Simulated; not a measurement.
# ReAg2Cl6H4PtNa2, a composed functional: a self-consistent calculation at fixed positions

Program: an electronic-structure code (development build), plane waves with its own PAW datasets. The cell is a stack of two films. It was generated, and needn't be a real material.

## Input

Lengths are in Å, energies in eV and positions fractional. Keys for the starting density, mixing and convergence are left out.

```yaml
crystal:
  lattice:
    - [5.952957, 0.057839, -0.147567]
    - [-2.723867, 5.126888, 0.060887]
    - [-0.263592, -0.016215, 10.501549]
  atoms:
    - { symbol: Re, position: [0.652634, 0.019111, 0.335989] }
    - { symbol: Ag, position: [0.341344, 0.339397, 0.151967] }
    - { symbol: Ag, position: [0.924158, 0.647124, 0.507233] }
    - { symbol: Cl, position: [0.331537, 0.947535, 0.180331] }
    - { symbol: Cl, position: [0.492462, 0.083539, 0.568754] }
    - { symbol: Cl, position: [0.44081, 0.586915, 0.404524] }
    - { symbol: Cl, position: [0.974908, 0.075917, 0.476034] }
    - { symbol: Cl, position: [0.764672, 0.883413, 0.107798] }
    - { symbol: Cl, position: [0.831639, 0.389569, 0.251126] }
    - { symbol: H, position: [0.58054, 0.645005, 0.901944] }
    - { symbol: H, position: [0.173392, 0.23714, 0.9092] }
    - { symbol: H, position: [0.305354, 0.044089, 0.775294] }
    - { symbol: H, position: [0.745498, 0.441383, 0.779877] }
    - { symbol: Pt, position: [0.454774, 0.298727, 0.846238] }
    - { symbol: Na, position: [0.793744, 0.011462, 0.778277] }
    - { symbol: Na, position: [0.110328, 0.658841, 0.916923] }
kpoints:
  mp_grid: { grid: [4, 4, 2], shift: [0.5, 0.5, 0.5] }
magnetization:
  spin_polarized: false
scf:
  occupations: { method: fermi_dirac }
  lower_state_search: "off"
hamiltonian:
  pseudopotentials: { kind: paw }
  xc:
    exchange: { pbe: { weight: 1.0, kappa: 1.114, mu: 0.1814 } }
    correlation: lyp
basis:
  ecutwfc: 420
```

## Result

- Free energy: -47855.5506 eV per cell, -2990.9719 eV per atom (its zero depends on the PAW datasets)
- Energy extrapolated to zero smearing: -47855.3694 eV per cell
- Valence electrons: 135
- k-points at the start of the run: 16
- Spin: not polarised

Electrons near each atom are the smooth valence density's integral over a sphere (radii in Å: Re 1.40, Ag 1.40, Cl 1.28, H 0.66, Pt 1.40, Na 1.40). The spheres may overlap, only waves up to 11 Å⁻¹ are summed, and the values aren't ionic charges.

| Atom | Electrons |
|---|---|
| Re 1 | 13.77 |
| Ag 2 | 17.94 |
| Ag 3 | 17.84 |
| Cl 4 | 6.40 |
| Cl 5 | 6.13 |
| Cl 6 | 6.26 |
| Cl 7 | 6.37 |
| Cl 8 | 6.15 |
| Cl 9 | 6.42 |
| H 10 | 0.61 |
| H 11 | 0.67 |
| H 12 | 0.78 |
| H 13 | 0.67 |
| Pt 14 | 17.17 |
| Na 15 | 8.17 |
| Na 16 | 8.14 |

Long-wave Fourier components of the smooth valence density, as its integral over the cell times exp(-iG·r), in electrons:

| h k l | d, Å | Re | Im |
|---|---|---|---|
| 0 0 1 | 10.492 | -4.26 | -14.9 |
| 1 0 0 | 5.280 | -13.4 | 5.73 |
| 0 0 2 | 5.246 | -1.47 | 12.5 |
| 0 1 0 | 5.153 | 2.14 | -11.8 |
| 1 -1 0 | 5.019 | 7.41 | -12.8 |
| 1 0 -1 | 4.805 | -13.9 | -27.5 |
| 1 0 1 | 4.633 | -17.1 | -16.6 |
| 0 1 -1 | 4.630 | -5.48 | -15.3 |
| 0 1 1 | 4.621 | -6.56 | -17.0 |
| 1 -1 -1 | 4.602 | 0.22 | 1.11 |
| 1 -1 1 | 4.458 | 27.4 | 1.41 |
| 1 0 -2 | 3.809 | 33.1 | 1.84 |
| 1 -1 -2 | 3.703 | 2.16 | -2.38 |
| 0 1 -2 | 3.680 | -9.78 | 24.3 |

This state isn't known to be the ground state.
